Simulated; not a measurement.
# O2N4H8C2, r2SCAN: a self-consistent calculation at fixed positions

Program: an electronic-structure code (development build), plane waves with its own PAW datasets. The cell is strained, with displaced atoms. It was generated, and needn't be a real material.

## Input

Lengths are in Å, energies in eV and positions fractional. Keys for the starting density, mixing and convergence are left out.

```yaml
crystal:
  lattice:
    - [5.411457, -0.127367, -0.076424]
    - [-0.127367, 5.647477, -0.022202]
    - [-0.064203, -0.018652, 4.719989]
  atoms:
    - { symbol: O, position: [0.005709, 0.498066, 0.591693] }
    - { symbol: O, position: [0.504414, 0.990506, 0.399635] }
    - { symbol: "N", position: [0.147627, 0.652261, 0.184211] }
    - { symbol: "N", position: [0.653385, 0.847824, 0.824318] }
    - { symbol: "N", position: [0.852571, 0.355433, 0.178528] }
    - { symbol: "N", position: [0.358511, 0.153799, 0.823364] }
    - { symbol: H, position: [0.26092, 0.755064, 0.283373] }
    - { symbol: H, position: [0.746411, 0.748447, 0.721913] }
    - { symbol: H, position: [0.743197, 0.240165, 0.29664] }
    - { symbol: H, position: [0.240633, 0.26452, 0.719946] }
    - { symbol: H, position: [0.126804, 0.65562, 0.966949] }
    - { symbol: H, position: [0.634586, 0.860118, 0.034147] }
    - { symbol: H, position: [0.859618, 0.363631, 0.961645] }
    - { symbol: H, position: [0.358313, 0.14557, 0.023839] }
    - { symbol: C, position: [0.00526, 0.499481, 0.322727] }
    - { symbol: C, position: [0.510432, 0.997556, 0.667126] }
kpoints:
  mp_grid: { grid: [4, 3, 4], shift: [0.5, 0.5, 0.5] }
magnetization:
  spin_polarized: false
scf:
  occupations: { method: fermi_dirac }
  lower_state_search: "off"
hamiltonian:
  pseudopotentials: { kind: paw }
  xc: r2scan
basis:
  ecutwfc: 500
```

## Result

- Free energy: -3309.8863 eV per cell, -206.8679 eV per atom (its zero depends on the PAW datasets)
- Energy extrapolated to zero smearing: -3309.8863 eV per cell
- Valence electrons: 48
- k-points at the start of the run: 24
- Spin: not polarised

Electrons near each atom are the smooth valence density's integral over a sphere (radii in Å: O 0.95, N 1.02, H 0.66, C 1.06). The spheres may overlap, only waves up to 11 Å⁻¹ are summed, and the values aren't ionic charges.

| Atom | Electrons |
|---|---|
| O 1 | 5.99 |
| O 2 | 5.99 |
| N 3 | 5.77 |
| N 4 | 5.70 |
| N 5 | 5.69 |
| N 6 | 5.55 |
| H 7 | 1.11 |
| H 8 | 1.16 |
| H 9 | 0.90 |
| H 10 | 0.91 |
| H 11 | 0.92 |
| H 12 | 0.97 |
| H 13 | 0.92 |
| H 14 | 1.09 |
| C 15 | 5.74 |
| C 16 | 5.25 |

Long-wave Fourier components of the smooth valence density, as its integral over the cell times exp(-iG·r), in electrons:

| h k l | d, Å | Re | Im |
|---|---|---|---|
| 0 1 0 | 5.643 | -0.24 | 0.45 |
| 1 0 0 | 5.406 | 0.01 | 0.24 |
| 0 0 1 | 4.718 | -1.83 | -0.34 |
| 1 -1 0 | 3.997 | -22.2 | 0.73 |
| 1 1 0 | 3.816 | -21.9 | 0.46 |
| 0 1 -1 | 3.636 | -0.28 | -6.73 |
| 1 0 -1 | 3.605 | 0.07 | 6.90 |
| 0 1 1 | 3.604 | 0.54 | 6.32 |
| 1 0 1 | 3.506 | -0.41 | -6.46 |
| 1 -1 -1 | 3.072 | 6.86 | -11.4 |
| 1 -1 1 | 3.028 | 6.66 | 9.65 |
| 1 1 -1 | 3.005 | 6.61 | 9.61 |
| 1 1 1 | 2.931 | 5.69 | -9.47 |
| 0 2 0 | 2.821 | 5.74 | 0.90 |

This state isn't known to be the ground state.
